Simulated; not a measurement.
# Li2CaF8Hf, a composed functional: a self-consistent calculation at fixed positions

Program: an electronic-structure code (development build), plane waves with its own PAW datasets. The cell is a known structure type with other elements put in, at an estimated volume, with no exact symmetry. It was generated, and needn't be a real material.

## Input

Lengths are in Å, energies in eV and positions fractional. Keys for the starting density, mixing and convergence are left out.

```yaml
crystal:
  lattice:
    - [0.17064868, 5.20723363, -0.07385536]
    - [5.16037413, 0.17064868, 0.08502946]
    - [2.57788282, 2.76505354, -5.5170924]
  atoms:
    - { symbol: Li, position: [0.525657, 0.469245, 0.984649] }
    - { symbol: Ca, position: [0.005388, 0.025399, 0.992038] }
    - { symbol: F, position: [0.529245, 0.683195, 0.184529] }
    - { symbol: F, position: [0.273682, 0.76435, 0.830153] }
    - { symbol: F, position: [0.267194, 0.134061, 0.168327] }
    - { symbol: F, position: [0.899775, 0.434238, 0.819388] }
    - { symbol: F, position: [0.009262, 0.591155, 0.365085] }
    - { symbol: F, position: [0.393098, 0.366874, 0.657087] }
    - { symbol: F, position: [0.608343, 0.04263, 0.372] }
    - { symbol: F, position: [0.946042, 0.016099, 0.64715] }
    - { symbol: Hf, position: [0.269039, 0.776568, 0.49682] }
    - { symbol: Li, position: [0.753098, 0.241029, 0.511792] }
kpoints:
  mp_grid: { grid: [4, 4, 3], shift: [0.0, 0.5, 0.5] }
magnetization:
  spin_polarized: false
scf:
  occupations: { method: fermi_dirac }
  lower_state_search: "off"
hamiltonian:
  pseudopotentials: { kind: paw }
  xc: { exchange: pbe, correlation: pbe }
total_charge: 2
basis:
  ecutwfc: 420
```

## Result

- Free energy: -24439.2052 eV per cell, -2036.6004 eV per atom (its zero depends on the PAW datasets)
- Energy extrapolated to zero smearing: -24438.9751 eV per cell
- Valence electrons: 96
- k-points at the start of the run: 24
- Spin: not polarised

Electrons near each atom are the smooth valence density's integral over a sphere (radii in Å: Li 1.40, Ca 1.40, F 0.96, Hf 1.40). The spheres may overlap, only waves up to 11 Å⁻¹ are summed, and the values aren't ionic charges.

| Atom | Electrons |
|---|---|
| Li 1 | 3.39 |
| Ca 2 | 8.49 |
| F 3 | 6.56 |
| F 4 | 6.62 |
| F 5 | 6.60 |
| F 6 | 6.62 |
| F 7 | 6.51 |
| F 8 | 6.62 |
| F 9 | 6.70 |
| F 10 | 6.65 |
| Hf 11 | 23.79 |
| Li 12 | 3.84 |

Long-wave Fourier components of the smooth valence density, as its integral over the cell times exp(-iG·r), in electrons:

| h k l | d, Å | Re | Im |
|---|---|---|---|
| 0 0 1 | 5.519 | -18.9 | 1.44 |
| 1 0 1 | 4.756 | 6.24 | 23.0 |
| 0 1 0 | 4.728 | 8.07 | 18.2 |
| 1 0 0 | 4.649 | 2.37 | -24.5 |
| 0 1 1 | 4.608 | 2.50 | -21.1 |
| 1 1 1 | 3.786 | -13.0 | 4.20 |
| 1 -1 0 | 3.542 | -16.4 | -0.06 |
| 1 1 0 | 3.127 | 23.8 | -6.08 |
| 1 1 2 | 3.117 | 22.7 | -6.50 |
| 1 0 2 | 3.046 | -2.31 | -4.21 |
| 0 1 -1 | 3.043 | -5.89 | -8.88 |
| 1 -1 1 | 3.042 | 25.2 | 0.13 |
| 1 0 -1 | 2.962 | 2.39 | 1.98 |
| 0 1 2 | 2.947 | 0.27 | 6.75 |

This state isn't known to be the ground state.
